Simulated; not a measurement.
# Se4In3, PBE: a self-consistent calculation at fixed positions

Program: an electronic-structure code (development build), plane waves with its own PAW datasets. The cell is a known structure type with other elements put in, then strained and with its atoms displaced. It was generated, and needn't be a real material.

## Input

Lengths are in Å, energies in eV and positions fractional. Keys for the starting density, mixing and convergence are left out.

```yaml
crystal:
  lattice:
    - [0.01288, 5.751246, 0.007243]
    - [5.711938, 0.01288, -0.014876]
    - [2.877636, 2.874649, -5.854625]
  atoms:
    - { symbol: Se, position: [0.369791, 0.438716, 0.700005] }
    - { symbol: Se, position: [0.587086, 0.069073, 0.2719] }
    - { symbol: Se, position: [0.92706, 0.859392, 0.718793] }
    - { symbol: Se, position: [0.13462, 0.624172, 0.265973] }
    - { symbol: In, position: [0.981801, 0.975546, 0.004243] }
    - { symbol: In, position: [0.732033, 0.268749, 0.490925] }
    - { symbol: In, position: [0.504706, 0.481348, 0.003417] }
kpoints:
  mp_grid: { grid: [4, 4, 3], shift: [0.5, 0.5, 0.0] }
magnetization:
  spin_polarized: false
scf:
  occupations: { method: fermi_dirac }
  lower_state_search: "off"
hamiltonian:
  pseudopotentials: { kind: paw }
  xc: pbe
basis:
  ecutwfc: 420
```

## Result

- Free energy: -38672.3319 eV per cell, -5524.6188 eV per atom (its zero depends on the PAW datasets)
- Energy extrapolated to zero smearing: -38672.2888 eV per cell
- Valence electrons: 103
- k-points at the start of the run: 24
- Spin: not polarised

Electrons near each atom are the smooth valence density's integral over a sphere (radii in Å: Se 1.40, In 1.40). The spheres may overlap, only waves up to 11 Å⁻¹ are summed, and the values aren't ionic charges.

| Atom | Electrons |
|---|---|
| Se 1 | 15.01 |
| Se 2 | 15.09 |
| Se 3 | 15.02 |
| Se 4 | 15.10 |
| In 5 | 11.55 |
| In 6 | 11.55 |
| In 7 | 11.52 |

Long-wave Fourier components of the smooth valence density, as its integral over the cell times exp(-iG·r), in electrons:

| h k l | d, Å | Re | Im |
|---|---|---|---|
| 0 0 1 | 5.851 | 0.31 | -1.87 |
| 1 0 0 | 5.167 | -0.91 | 4.68 |
| 1 0 1 | 5.156 | 3.36 | -1.08 |
| 0 1 1 | 5.144 | 0.48 | 3.79 |
| 0 1 0 | 5.122 | -2.59 | -0.52 |
| 1 1 1 | 4.062 | 7.57 | 7.05 |
| 1 -1 0 | 4.044 | 7.19 | -1.48 |
| 1 1 2 | 3.340 | 29.9 | -42.1 |
| 1 -1 -1 | 3.335 | 19.7 | -44.1 |
| 1 1 0 | 3.334 | 25.3 | 46.3 |
| 1 -1 1 | 3.318 | 23.6 | 43.0 |
| 1 0 -1 | 3.232 | 1.04 | -9.80 |
| 0 1 2 | 3.229 | 0.29 | -11.0 |
| 1 0 2 | 3.224 | -5.83 | 13.0 |

This state isn't known to be the ground state.
